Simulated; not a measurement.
# HRb2Cl6, PBE: a self-consistent calculation at fixed positions

Program: an electronic-structure code (development build), plane waves with its own PAW datasets. The cell is a known structure type with other elements put in, then strained and with its atoms displaced. It was generated, and needn't be a real material.

## Input

Lengths are in Å, energies in eV and positions fractional. Keys for the starting density, mixing and convergence are left out.

```yaml
crystal:
  lattice:
    - [0.018547, 4.617506, 4.90164]
    - [4.880496, -0.157924, 5.078111]
    - [4.743202, 4.656684, -0.02063]
  atoms:
    - { symbol: H, position: [0.99509, 0.00233, 0.003224] }
    - { symbol: Rb, position: [0.243648, 0.248499, 0.245087] }
    - { symbol: Rb, position: [0.754685, 0.752578, 0.750479] }
    - { symbol: Cl, position: [0.230917, 0.764293, 0.768492] }
    - { symbol: Cl, position: [0.770441, 0.229428, 0.757032] }
    - { symbol: Cl, position: [0.763123, 0.242097, 0.234363] }
    - { symbol: Cl, position: [0.236827, 0.758152, 0.244306] }
    - { symbol: Cl, position: [0.774899, 0.760524, 0.235924] }
    - { symbol: Cl, position: [0.238698, 0.236547, 0.770311] }
kpoints:
  mp_grid: { grid: [4, 3, 3], shift: [0.0, 0.0, 0.5] }
magnetization:
  spin_polarized: false
scf:
  occupations: { method: fermi_dirac }
  lower_state_search: "off"
hamiltonian:
  pseudopotentials: { kind: paw }
  xc: pbe
basis:
  ecutwfc: 420
```

## Result

- Free energy: -13031.6973 eV per cell, -1447.9664 eV per atom (its zero depends on the PAW datasets)
- Energy extrapolated to zero smearing: -13031.4421 eV per cell
- Valence electrons: 61
- k-points at the start of the run: 19
- Spin: not polarised

Electrons near each atom are the smooth valence density's integral over a sphere (radii in Å: H 0.66, Rb 1.40, Cl 1.28). The spheres may overlap, only waves up to 11 Å⁻¹ are summed, and the values aren't ionic charges.

| Atom | Electrons |
|---|---|
| H 1 | 0.34 |
| Rb 2 | 7.46 |
| Rb 3 | 7.46 |
| Cl 4 | 6.01 |
| Cl 5 | 6.01 |
| Cl 6 | 6.01 |
| Cl 7 | 6.00 |
| Cl 8 | 6.04 |
| Cl 9 | 6.03 |

Long-wave Fourier components of the smooth valence density, as its integral over the cell times exp(-iG·r), in electrons:

| h k l | d, Å | Re | Im |
|---|---|---|---|
| 0 1 0 | 5.764 | 3.66 | 0.01 |
| 0 0 1 | 5.551 | 3.89 | -0.05 |
| 1 1 1 | 5.516 | 2.27 | -0.08 |
| 1 0 0 | 5.497 | 4.86 | -0.04 |
| 1 1 0 | 4.995 | -1.17 | 0.51 |
| 0 1 1 | 4.800 | -1.10 | 0.40 |
| 1 0 1 | 4.712 | -1.10 | -0.51 |
| 1 2 1 | 3.516 | 2.22 | 1.15 |
| 0 1 -1 | 3.498 | 2.30 | -0.86 |
| 1 0 -1 | 3.409 | 2.27 | -0.24 |
| 1 -1 0 | 3.404 | 2.34 | -0.12 |
| 2 1 1 | 3.361 | 2.14 | 1.13 |
| 1 1 2 | 3.323 | 2.06 | -0.23 |
| 1 2 0 | 3.053 | -1.12 | 0.07 |

This state isn't known to be the ground state.
